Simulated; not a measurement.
# Tl6Se6W2, PBE: a self-consistent calculation at fixed positions

Program: an electronic-structure code (development build), plane waves with its own PAW datasets. The cell is a known structure type with other elements put in, at an estimated volume. It was generated, and needn't be a real material.

## Input

Lengths are in Å, energies in eV and positions fractional. Keys for the starting density, mixing and convergence are left out.

```yaml
crystal:
  lattice:
    - [0.0, 5.67114202, 4.70668311]
    - [-4.91135818, -2.83558005, 4.70668311]
    - [4.91135818, -2.83558005, 4.70668311]
  atoms:
    - { symbol: Tl, position: [0.4104, 0.7948, 0.7948] }
    - { symbol: Tl, position: [0.9104, 0.2948, 0.2948] }
    - { symbol: Tl, position: [0.2948, 0.9104, 0.2948] }
    - { symbol: Tl, position: [0.7948, 0.4104, 0.7948] }
    - { symbol: Tl, position: [0.2948, 0.2948, 0.9104] }
    - { symbol: Tl, position: [0.7948, 0.7948, 0.4104] }
    - { symbol: Se, position: [0.1344, 0.5188, 0.5188] }
    - { symbol: Se, position: [0.6344, 0.0188, 0.0188] }
    - { symbol: Se, position: [0.0188, 0.6344, 0.0188] }
    - { symbol: Se, position: [0.5188, 0.1344, 0.5188] }
    - { symbol: Se, position: [0.0188, 0.0188, 0.6344] }
    - { symbol: Se, position: [0.5188, 0.5188, 0.1344] }
    - { symbol: W, position: [0.3725, 0.3725, 0.3725] }
    - { symbol: W, position: [0.8725, 0.8725, 0.8725] }
kpoints:
  mp_grid: { grid: [3, 3, 3], shift: [0.0, 0.0, 0.0] }
magnetization:
  spin_polarized: true
  magnetic_field: 6.96
scf:
  occupations: { method: fermi_dirac, width: 0.0338 }
hamiltonian:
  pseudopotentials: { kind: paw }
  xc: pbe
basis:
  ecutwfc: 420
```

## Result

- Free energy: -122246.6433 eV per cell, -8731.9031 eV per atom (its zero depends on the PAW datasets)
- Energy extrapolated to zero smearing: -122246.6274 eV per cell
- Valence electrons: 202
- k-points at the start of the run: 6
- Spin: collinear, with every site's spin moment under 0.01 μB

Electrons near each atom are the smooth valence density's integral over a sphere (radii in Å: Tl 1.40, Se 1.40, W 1.40). The spheres may overlap, only waves up to 11 Å⁻¹ are summed, and the values aren't ionic charges.

| Atom | Electrons |
|---|---|
| Tl 1 | 11.18 |
| Tl 2 | 11.18 |
| Tl 3 | 11.18 |
| Tl 4 | 11.18 |
| Tl 5 | 11.18 |
| Tl 6 | 11.18 |
| Se 7 | 15.29 |
| Se 8 | 15.29 |
| Se 9 | 15.29 |
| Se 10 | 15.29 |
| Se 11 | 15.29 |
| Se 12 | 15.29 |
| W 13 | 12.94 |
| W 14 | 12.94 |

Long-wave Fourier components of the smooth valence density, as its integral over the cell times exp(-iG·r), in electrons:

| h k l | d, Å | Re | Im |
|---|---|---|---|
| 0 1 1 | 5.433 | -11.5 | 33.1 |
| 1 0 1 | 5.433 | -11.5 | 33.1 |
| 1 1 0 | 5.433 | -11.5 | 33.1 |
| 0 1 -1 | 4.911 | -1.74 | 0.00 |
| 1 0 -1 | 4.911 | -1.74 | 0.00 |
| 1 -1 0 | 4.911 | -1.74 | 0.00 |
| 0 0 2 | 3.643 | 22.9 | 14.7 |
| 0 2 0 | 3.643 | 22.9 | 14.7 |
| 2 0 0 | 3.643 | 22.9 | 14.7 |
| 1 1 2 | 3.260 | -44.8 | 41.0 |
| 1 2 1 | 3.260 | -44.8 | 41.0 |
| 2 1 1 | 3.260 | -44.8 | 41.0 |
| 1 2 -1 | 2.926 | -11.3 | 1.76 |
| 1 -2 -1 | 2.926 | -11.3 | -1.76 |

This state isn't known to be the ground state.
